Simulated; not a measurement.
# Na2TeC2, r2SCAN: a self-consistent calculation at fixed positions

Program: an electronic-structure code (development build), plane waves with its own PAW datasets. The cell is strained, with displaced atoms. It was generated, and needn't be a real material.

## Input

Lengths are in Å, energies in eV and positions fractional. Keys for the starting density, mixing and convergence are left out.

```yaml
crystal:
  lattice:
    - [-3.135644, 3.088963, 3.032824]
    - [3.027238, -2.987985, 2.823487]
    - [2.943933, 2.796275, -2.931868]
  atoms:
    - { symbol: Na, position: [0.722334, 0.242619, 0.481092] }
    - { symbol: Na, position: [0.21896, 0.732478, 0.457417] }
    - { symbol: Te, position: [0.499985, 0.511672, 0.99518] }
    - { symbol: C, position: [0.916636, 0.894487, 0.987493] }
    - { symbol: C, position: [0.098548, 0.126583, 0.993888] }
kpoints:
  mp_grid: { grid: [4, 5, 5], shift: [0.5, 0.5, 0.0] }
magnetization:
  spin_polarized: false
scf:
  occupations: { method: gaussian, width: 0.0133 }
  lower_state_search: "off"
hamiltonian:
  pseudopotentials: { kind: paw }
  xc: r2scan
basis:
  ecutwfc: 500
```

## Result

- Free energy: -10474.1322 eV per cell, -2094.8264 eV per atom (its zero depends on the PAW datasets)
- Energy extrapolated to zero smearing: -10474.1322 eV per cell
- Valence electrons: 42
- k-points at the start of the run: 50
- Spin: not polarised

Electrons near each atom are the smooth valence density's integral over a sphere (radii in Å: Na 1.40, Te 1.40, C 1.06). The spheres may overlap, only waves up to 11 Å⁻¹ are summed, and the values aren't ionic charges.

| Atom | Electrons |
|---|---|
| Na 1 | 8.18 |
| Na 2 | 8.18 |
| Te 3 | 14.14 |
| C 4 | 4.33 |
| C 5 | 4.35 |

Long-wave Fourier components of the smooth valence density, as its integral over the cell times exp(-iG·r), in electrons:

| h k l | d, Å | Re | Im |
|---|---|---|---|
| 1 -1 0 | 4.323 | 3.50 | -0.59 |
| 1 0 -1 | 4.250 | -5.75 | -0.20 |
| 1 0 0 | 4.215 | -6.56 | -0.21 |
| 0 1 0 | 4.104 | -7.65 | 0.54 |
| 0 1 -1 | 4.079 | -7.68 | 0.72 |
| 0 0 1 | 4.056 | 3.39 | -2.11 |
| 1 -1 -1 | 2.979 | 26.8 | -0.94 |
| 1 -1 1 | 2.937 | 26.1 | 5.16 |
| 1 1 -1 | 2.925 | -2.36 | -2.15 |
| 2 -1 -1 | 2.519 | -5.34 | -0.73 |
| 2 -1 0 | 2.498 | -4.15 | -0.64 |
| 2 0 -1 | 2.480 | 21.6 | 1.65 |
| 1 -2 0 | 2.429 | -4.52 | -0.87 |
| 1 -2 1 | 2.412 | -4.81 | -0.93 |

This state isn't known to be the ground state.
